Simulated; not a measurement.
# Fe2K2S4, a composed functional: a self-consistent calculation at fixed positions

Program: an electronic-structure code (development build), plane waves with its own PAW datasets. The cell matches entry 1008695 of the Crystallography Open Database, at 0.996 times its volume per atom.

## Input

Lengths are in Å, energies in eV and positions fractional. Keys for the starting density, mixing and convergence are left out.

```yaml
crystal:
  lattice:
    - [3.536207, 5.656833, 0.0]
    - [3.536207, -5.656833, 0.0]
    - [2.125589, 0.0, -4.959368]
  atoms:
    - { symbol: Fe, position: [0.002, 0.998, 0.75] }
    - { symbol: Fe, position: [0.998, 0.002, 0.25] }
    - { symbol: K, position: [0.359, 0.641, 0.75] }
    - { symbol: K, position: [0.641, 0.359, 0.25] }
    - { symbol: S, position: [0.295, 0.077, 0.877] }
    - { symbol: S, position: [0.923, 0.705, 0.623] }
    - { symbol: S, position: [0.705, 0.923, 0.123] }
    - { symbol: S, position: [0.077, 0.295, 0.377] }
kpoints:
  mp_grid: { grid: [2, 2, 2], shift: [0, 0, 0] }
magnetization:
  spin_polarized: false
scf:
  occupations: { method: fermi_dirac }
hamiltonian:
  pseudopotentials: { kind: paw }
  xc:
    exchange: pbe
    correlation: pbe
    exx: { coeff: 0.41, omega: 0.316 }
basis:
  ecutwfc: 420
```

## Result

The hybrid ran on the mesh above. Its free energy and density were then corrected to a 3×3×4 mesh, by adding the change that a PBE run showed between the two meshes.

- Free energy: -15648.3369 eV per cell, -1956.0421 eV per atom (its zero depends on the PAW datasets)
- Valence electrons: 74
- k-points at the start of the run: 6
- Spin: not polarised

Electrons near each atom are the smooth valence density's integral over a sphere (radii in Å: Fe 1.40, K 1.40, S 1.32). The spheres may overlap, only waves up to 11 Å⁻¹ are summed, and the values aren't ionic charges.

| Atom | Electrons |
|---|---|
| Fe 1 | 16.22 |
| Fe 2 | 16.22 |
| K 3 | 7.82 |
| K 4 | 7.82 |
| S 5 | 5.46 |
| S 6 | 5.46 |
| S 7 | 5.46 |
| S 8 | 5.46 |

Long-wave Fourier components of the smooth valence density, as its integral over the cell times exp(-iG·r), in electrons:

| h k l | d, Å | Re | Im |
|---|---|---|---|
| 1 -1 0 | 5.657 | 29.6 | 0.00 |
| 0 1 0 | 5.636 | 25.3 | 0.00 |
| 1 0 0 | 5.636 | 25.3 | 0.00 |
| 0 1 1 | 4.579 | -6.45 | 0.00 |
| 1 0 1 | 4.579 | 6.45 | 0.00 |
| 1 -1 1 | 3.729 | -1.20 | 0.00 |
| 1 -1 -1 | 3.729 | 1.20 | 0.00 |
| 1 -2 0 | 3.262 | 31.0 | 0.00 |
| 2 -1 0 | 3.262 | 31.0 | 0.00 |
| 1 1 0 | 3.250 | 26.4 | 0.00 |
| 0 1 -1 | 3.218 | 15.6 | 0.00 |
| 1 0 -1 | 3.218 | -15.6 | 0.00 |
| 1 -2 -1 | 3.012 | -2.00 | 0.00 |
| 2 -1 1 | 3.012 | 2.00 | 0.00 |

This state isn't known to be the ground state.
